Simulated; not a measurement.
# La3Ga3Mg3, PBE: a self-consistent calculation at fixed positions

Program: an electronic-structure code (development build), plane waves with its own PAW datasets. The cell is a known structure type with other elements put in, then strained and with its atoms displaced. It was generated, and needn't be a real material.

## Input

Lengths are in Å, energies in eV and positions fractional. Keys for the starting density, mixing and convergence are left out.

```yaml
crystal:
  lattice:
    - [3.866393, 6.709438, -0.045958]
    - [-3.796951, 6.669346, -0.019011]
    - [-0.016325, -0.022725, 4.706655]
  atoms:
    - { symbol: La, position: [0.365796, 0.587847, 0.969612] }
    - { symbol: La, position: [0.578708, 0.004942, 0.967912] }
    - { symbol: La, position: [0.017525, 0.412322, 0.044764] }
    - { symbol: Ga, position: [0.975642, 0.002726, 0.022853] }
    - { symbol: Ga, position: [0.331095, 0.330852, 0.499039] }
    - { symbol: Ga, position: [0.700865, 0.672297, 0.516839] }
    - { symbol: Mg, position: [0.7415, 0.205135, 0.458364] }
    - { symbol: Mg, position: [0.253838, 0.003631, 0.524425] }
    - { symbol: Mg, position: [0.992368, 0.750737, 0.494791] }
kpoints:
  mp_grid: { grid: [3, 3, 4], shift: [0.5, 0.0, 0.0] }
magnetization:
  spin_polarized: false
scf:
  occupations: { method: fermi_dirac }
  lower_state_search: "off"
hamiltonian:
  pseudopotentials: { kind: paw }
  xc: pbe
basis:
  ecutwfc: 420
```

## Result

- Free energy: -35873.9493 eV per cell, -3985.9944 eV per atom (its zero depends on the PAW datasets)
- Energy extrapolated to zero smearing: -35873.8598 eV per cell
- Valence electrons: 102
- k-points at the start of the run: 19
- Spin: not polarised

Electrons near each atom are the smooth valence density's integral over a sphere (radii in Å: La 1.40, Ga 1.40, Mg 1.40). The spheres may overlap, only waves up to 11 Å⁻¹ are summed, and the values aren't ionic charges.

| Atom | Electrons |
|---|---|
| La 1 | 8.20 |
| La 2 | 8.24 |
| La 3 | 8.21 |
| Ga 4 | 11.99 |
| Ga 5 | 12.09 |
| Ga 6 | 11.95 |
| Mg 7 | 8.91 |
| Mg 8 | 8.87 |
| Mg 9 | 9.00 |

Long-wave Fourier components of the smooth valence density, as its integral over the cell times exp(-iG·r), in electrons:

| h k l | d, Å | Re | Im |
|---|---|---|---|
| 1 1 0 | 6.689 | -2.16 | 9.44 |
| 1 0 0 | 6.679 | 5.92 | -0.10 |
| 0 1 0 | 6.620 | 6.08 | -0.20 |
| 0 0 1 | 4.706 | -15.6 | -0.85 |
| 2 1 0 | 3.872 | 13.2 | 2.53 |
| 1 0 -1 | 3.867 | 5.32 | 3.76 |
| 1 1 -1 | 3.867 | 10.2 | 2.11 |
| 0 1 1 | 3.838 | 2.25 | -0.46 |
| 1 2 0 | 3.837 | 19.5 | -6.54 |
| 0 1 -1 | 3.834 | 10.4 | -0.97 |
| 1 1 1 | 3.832 | 13.4 | -3.27 |
| 1 -1 0 | 3.831 | 14.8 | -2.46 |
| 1 0 1 | 3.828 | 10.2 | -6.71 |
| 2 2 0 | 3.344 | 4.93 | 10.4 |

This state isn't known to be the ground state.
